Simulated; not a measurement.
# Ni3Se2Pb2, PBE: a self-consistent calculation at fixed positions

Program: an electronic-structure code (development build), plane waves with its own PAW datasets. The cell matches entry 8104159 of the Crystallography Open Database, at 0.977 times its volume per atom.

## Input

Lengths are in Å, energies in eV and positions fractional. Keys for the starting density, mixing and convergence are left out.

```yaml
crystal:
  lattice:
    - [2.786506, 4.826365, 0.0]
    - [-2.786506, 4.826365, 0.0]
    - [0.0, -3.217576, 4.72496]
  atoms:
    - { symbol: Ni, position: [0.0, 0.0, 0.5] }
    - { symbol: Ni, position: [0.5, 0.0, 0.5] }
    - { symbol: Ni, position: [0.0, 0.5, 0.5] }
    - { symbol: Se, position: [0.2809, 0.2809, 0.8427] }
    - { symbol: Se, position: [0.7191, 0.7191, 0.1573] }
    - { symbol: Pb, position: [0.5, 0.5, 0.5] }
    - { symbol: Pb, position: [0.0, 0.0, 0.0] }
kpoints:
  mp_grid: { grid: [4, 4, 4], shift: [0.0, 0.0, 0.0] }
magnetization:
  spin_polarized: false
scf:
  occupations: { method: fermi_dirac }
  lower_state_search: "off"
hamiltonian:
  pseudopotentials: { kind: paw }
  xc: pbe
basis:
  ecutwfc: 420
```

## Result

- Free energy: -52271.7510 eV per cell, -7467.3930 eV per atom (its zero depends on the PAW datasets)
- Energy extrapolated to zero smearing: -52271.6878 eV per cell
- Valence electrons: 114
- k-points at the start of the run: 13
- Spin: not polarised

Electrons near each atom are the smooth valence density's integral over a sphere (radii in Å: Ni 1.38, Se 1.40, Pb 1.40). The spheres may overlap, only waves up to 11 Å⁻¹ are summed, and the values aren't ionic charges.

| Atom | Electrons |
|---|---|
| Ni 1 | 17.80 |
| Ni 2 | 17.80 |
| Ni 3 | 17.80 |
| Se 4 | 15.22 |
| Se 5 | 15.22 |
| Pb 6 | 12.03 |
| Pb 7 | 11.94 |

Long-wave Fourier components of the smooth valence density, as its integral over the cell times exp(-iG·r), in electrons:

| h k l | d, Å | Re | Im |
|---|---|---|---|
| 0 0 1 | 4.725 | -33.0 | 0.00 |
| 1 1 -1 | 4.569 | 10.7 | 0.00 |
| 0 1 0 | 4.569 | 10.7 | 0.00 |
| 1 0 0 | 4.569 | 10.7 | 0.00 |
| 1 1 0 | 3.989 | -19.6 | 0.00 |
| 0 1 -1 | 3.989 | -19.6 | 0.00 |
| 1 0 -1 | 3.989 | -19.6 | 0.00 |
| 1 1 -2 | 2.856 | 15.8 | 0.00 |
| 0 1 1 | 2.856 | 15.8 | 0.00 |
| 1 0 1 | 2.856 | 15.8 | 0.00 |
| 1 2 -1 | 2.787 | 21.2 | 0.00 |
| 2 1 -1 | 2.787 | 21.2 | 0.00 |
| 1 -1 0 | 2.787 | 21.2 | 0.00 |
| 1 1 1 | 2.445 | -3.44 | 0.00 |

This state isn't known to be the ground state.
